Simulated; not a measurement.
# SrAs4Rh6, PBE: a self-consistent calculation at fixed positions

Program: an electronic-structure code (development build), plane waves with its own PAW datasets. The cell is strained, with displaced atoms. It was generated, and needn't be a real material.

## Input

Lengths are in Å, energies in eV and positions fractional. Keys for the starting density, mixing and convergence are left out.

```yaml
crystal:
  lattice:
    - [7.182881, 0.0034, 0.009189]
    - [-3.588496, 6.325997, 0.037701]
    - [0.00487, 0.025882, 3.868868]
  atoms:
    - { symbol: Sr, position: [0.990991, 0.995988, 0.023857] }
    - { symbol: As, position: [0.800797, 0.177203, 0.518122] }
    - { symbol: As, position: [0.373056, 0.178852, 0.511337] }
    - { symbol: As, position: [0.804632, 0.611217, 0.504813] }
    - { symbol: Rh, position: [0.531283, 0.459519, 0.019472] }
    - { symbol: Rh, position: [0.942783, 0.469733, 0.992956] }
    - { symbol: Rh, position: [0.531965, 0.072351, 0.028293] }
    - { symbol: As, position: [0.336691, 0.673246, 0.000439] }
    - { symbol: Rh, position: [0.198574, 0.78761, 0.497563] }
    - { symbol: Rh, position: [0.582933, 0.793325, 0.502269] }
    - { symbol: Rh, position: [0.195598, 0.401329, 0.500604] }
kpoints:
  mp_grid: { grid: [3, 3, 5], shift: [0.5, 0.5, 0.0] }
magnetization:
  spin_polarized: false
scf:
  occupations: { method: fermi_dirac }
  lower_state_search: "off"
hamiltonian:
  pseudopotentials: { kind: paw }
  xc: pbe
basis:
  ecutwfc: 420
```

## Result

- Free energy: -61392.6901 eV per cell, -5581.1536 eV per atom (its zero depends on the PAW datasets)
- Energy extrapolated to zero smearing: -61392.6051 eV per cell
- Valence electrons: 172
- k-points at the start of the run: 23
- Spin: not polarised

Electrons near each atom are the smooth valence density's integral over a sphere (radii in Å: Sr 1.40, As 1.40, Rh 1.40). The spheres may overlap, only waves up to 11 Å⁻¹ are summed, and the values aren't ionic charges.

| Atom | Electrons |
|---|---|
| Sr 1 | 8.20 |
| As 2 | 14.37 |
| As 3 | 14.36 |
| As 4 | 14.34 |
| Rh 5 | 16.33 |
| Rh 6 | 16.36 |
| Rh 7 | 16.41 |
| As 8 | 14.68 |
| Rh 9 | 16.51 |
| Rh 10 | 16.51 |
| Rh 11 | 16.43 |

Long-wave Fourier components of the smooth valence density, as its integral over the cell times exp(-iG·r), in electrons:

| h k l | d, Å | Re | Im |
|---|---|---|---|
| 0 1 0 | 6.327 | -17.4 | 3.76 |
| 1 0 0 | 6.249 | -18.3 | -5.02 |
| 1 -1 0 | 6.244 | -20.1 | 4.20 |
| 0 0 1 | 3.869 | -17.4 | -1.68 |
| 1 1 0 | 3.639 | -6.98 | 0.51 |
| 1 -2 0 | 3.636 | -4.89 | 2.44 |
| 2 -1 0 | 3.591 | -6.08 | 1.72 |
| 0 1 1 | 3.320 | -9.16 | -5.17 |
| 1 0 1 | 3.302 | -9.64 | 6.31 |
| 1 -1 -1 | 3.295 | -7.41 | -3.36 |
| 1 -1 1 | 3.282 | -9.65 | -5.02 |
| 0 1 -1 | 3.281 | -10.1 | -2.79 |
| 1 0 -1 | 3.276 | -8.42 | 0.49 |
| 0 2 0 | 3.164 | -0.93 | -12.4 |

This state isn't known to be the ground state.
